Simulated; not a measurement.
# Sn7Li7Pd14, a composed functional: a self-consistent calculation at fixed positions

Program: an electronic-structure code (development build), plane waves with its own PAW datasets. The cell is a slab in vacuum. It was generated, and needn't be a real material.

## Input

Lengths are in Å, energies in eV and positions fractional. Keys for the starting density, mixing and convergence are left out.

```yaml
crystal:
  lattice:
    - [4.551789, 0.0, 0.0]
    - [-2.099263, -3.879987, 0.0]
    - [0.0, 0.0, 32.176078]
  atoms:
    - { symbol: Sn, position: [0.87216, 0.111263, 0.042384] }
    - { symbol: Sn, position: [0.498583, 0.405906, 0.154359] }
    - { symbol: Sn, position: [0.111215, 0.710722, 0.262257] }
    - { symbol: Sn, position: [0.755193, 0.996583, 0.375041] }
    - { symbol: Sn, position: [0.354903, 0.290392, 0.487612] }
    - { symbol: Sn, position: [0.017899, 0.578452, 0.593526] }
    - { symbol: Sn, position: [0.633147, 0.899476, 0.706842] }
    - { symbol: Li, position: [0.13855, 0.728311, 0.097647] }
    - { symbol: Li, position: [0.815634, 0.081628, 0.206929] }
    - { symbol: Li, position: [0.414287, 0.321023, 0.323639] }
    - { symbol: Li, position: [0.013461, 0.590598, 0.43043] }
    - { symbol: Li, position: [0.71581, 0.957203, 0.537276] }
    - { symbol: Li, position: [0.342274, 0.254381, 0.6573] }
    - { symbol: Li, position: [0.972219, 0.525822, 0.764939] }
    - { symbol: Pd, position: [0.511427, 0.404604, 0.069133] }
    - { symbol: Pd, position: [0.139188, 0.731444, 0.180513] }
    - { symbol: Pd, position: [0.793529, 0.047771, 0.295098] }
    - { symbol: Pd, position: [0.426353, 0.326417, 0.400804] }
    - { symbol: Pd, position: [0.041454, 0.62803, 0.511768] }
    - { symbol: Pd, position: [0.625383, 0.918128, 0.630383] }
    - { symbol: Pd, position: [0.311865, 0.208484, 0.736155] }
    - { symbol: Pd, position: [0.221903, 0.779442, 0.013391] }
    - { symbol: Pd, position: [0.849703, 0.0923, 0.124973] }
    - { symbol: Pd, position: [0.455589, 0.384792, 0.239739] }
    - { symbol: Pd, position: [0.067284, 0.690586, 0.345316] }
    - { symbol: Pd, position: [0.742167, 0.953404, 0.456629] }
    - { symbol: Pd, position: [0.332073, 0.253255, 0.562894] }
    - { symbol: Pd, position: [0.973685, 0.577867, 0.678593] }
kpoints:
  mp_grid: { grid: [5, 5, 1], shift: [0.5, 0.5, 0.0] }
magnetization:
  spin_polarized: false
scf:
  occupations: { method: fermi_dirac }
  lower_state_search: "off"
hamiltonian:
  pseudopotentials: { kind: paw }
  xc: { exchange: { slater: 0.64, pbe: 0.36 }, correlation: pbesol }
basis:
  ecutwfc: 420
```

## Result

- Free energy: -138886.8241 eV per cell, -4960.2437 eV per atom (its zero depends on the PAW datasets)
- Energy extrapolated to zero smearing: -138886.6250 eV per cell
- Valence electrons: 371
- k-points at the start of the run: 13
- Spin: not polarised

Electrons near each atom are the smooth valence density's integral over a sphere (radii in Å: Sn 1.40, Li 1.40, Pd 1.40). The spheres may overlap, only waves up to 11 Å⁻¹ are summed, and the values aren't ionic charges.

| Atom | Electrons |
|---|---|
| Sn 1 | 12.34 |
| Sn 2 | 12.40 |
| Sn 3 | 12.44 |
| Sn 4 | 12.51 |
| Sn 5 | 12.54 |
| Sn 6 | 12.36 |
| Sn 7 | 12.46 |
| Li 8 | 2.99 |
| Li 9 | 2.96 |
| Li 10 | 3.10 |
| Li 11 | 3.05 |
| Li 12 | 3.02 |
| Li 13 | 3.04 |
| Li 14 | 2.55 |
| Pd 15 | 17.26 |
| Pd 16 | 17.35 |
| Pd 17 | 17.33 |
| Pd 18 | 17.32 |
| Pd 19 | 17.40 |
| Pd 20 | 17.34 |
| Pd 21 | 17.26 |
| Pd 22 | 17.11 |
| Pd 23 | 17.32 |
| Pd 24 | 17.31 |
| Pd 25 | 17.36 |
| Pd 26 | 17.34 |
| Pd 27 | 17.41 |
| Pd 28 | 17.31 |

Long-wave Fourier components of the smooth valence density, as its integral over the cell times exp(-iG·r), in electrons:

| h k l | d, Å | Re | Im |
|---|---|---|---|
| 0 0 1 | 32.176 | -71.3 | -69.0 |
| 0 0 2 | 16.088 | -2.74 | -72.5 |
| 0 0 3 | 10.725 | 30.8 | -34.9 |
| 0 0 4 | 8.044 | 15.6 | -0.88 |
| 0 0 5 | 6.435 | -15.6 | -6.11 |
| 0 0 6 | 5.363 | 6.69 | -29.1 |
| 0 0 7 | 4.597 | 14.9 | -15.3 |
| 0 0 8 | 4.022 | 20.2 | -10.7 |
| 1 0 0 | 4.003 | 5.74 | -8.26 |
| 1 0 1 | 3.973 | 2.96 | -9.53 |
| 1 0 -1 | 3.973 | -9.82 | 0.84 |
| 1 0 2 | 3.885 | -3.34 | -2.25 |
| 1 0 -2 | 3.885 | 3.81 | -6.44 |
| 0 1 0 | 3.880 | 1.71 | -2.77 |

This state isn't known to be the ground state.
